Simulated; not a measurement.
# Ru3U, r2SCAN: a self-consistent calculation at fixed positions

Program: an electronic-structure code (development build), plane waves with its own PAW datasets. The cell matches entry 1538274 of the Crystallography Open Database, at 1.038 times its volume per atom.

## Input

Lengths are in Å, energies in eV and positions fractional. Keys for the starting density, mixing and convergence are left out.

```yaml
crystal:
  lattice:
    - [4.03855721, 0.0, 0.0]
    - [0.0, 4.03855721, 0.0]
    - [0.0, 0.0, 4.03855721]
  atoms:
    - { symbol: Ru, position: [0.0, 0.5, 0.5] }
    - { symbol: Ru, position: [0.5, 0.0, 0.5] }
    - { symbol: Ru, position: [0.5, 0.5, 0.0] }
    - { symbol: U, position: [0.0, 0.0, 0.0] }
kpoints:
  mp_grid: { grid: [5, 5, 5], shift: [0.0, 0.0, 0.0] }
magnetization:
  spin_polarized: false
scf:
  occupations: { method: gaussian, width: 0.0565 }
  lower_state_search: standard
hamiltonian:
  pseudopotentials: { kind: paw }
  xc: r2scan
basis:
  ecutwfc: 500
```

## Result

- Free energy: -31772.3974 eV per cell, -7943.0993 eV per atom (its zero depends on the PAW datasets)
- Energy extrapolated to zero smearing: -31772.3930 eV per cell
- Valence electrons: 62
- k-points at the start of the run: 10
- Spin: not polarised

Electrons near each atom are the smooth valence density's integral over a sphere (radii in Å: Ru 1.40, U 1.40). The spheres may overlap, only waves up to 11 Å⁻¹ are summed, and the values aren't ionic charges.

| Atom | Electrons |
|---|---|
| Ru 1 | 15.29 |
| Ru 2 | 15.29 |
| Ru 3 | 15.29 |
| U 4 | 11.16 |

Long-wave Fourier components of the smooth valence density, as the integral over the cell of the density times exp(-iG·r), in electrons:

| h k l | d, Å | Re | Im |
|---|---|---|---|
| 0 0 1 | 4.039 | -3.90 | 0.00 |
| 0 1 0 | 4.039 | -3.90 | 0.00 |
| 1 0 0 | 4.039 | -3.90 | 0.00 |
| 0 1 1 | 2.856 | -4.30 | 0.00 |
| 0 1 -1 | 2.856 | -4.30 | 0.00 |
| 1 0 1 | 2.856 | -4.30 | 0.00 |
| 1 0 -1 | 2.856 | -4.30 | 0.00 |
| 1 1 0 | 2.856 | -4.30 | 0.00 |
| 1 -1 0 | 2.856 | -4.30 | 0.00 |
| 1 1 1 | 2.332 | 24.8 | 0.00 |
| 1 1 -1 | 2.332 | 24.8 | 0.00 |
| 1 -1 1 | 2.332 | 24.8 | 0.00 |
| 1 -1 -1 | 2.332 | 24.8 | 0.00 |
| 0 0 2 | 2.019 | 19.4 | 0.00 |

This state isn't known to be the ground state.
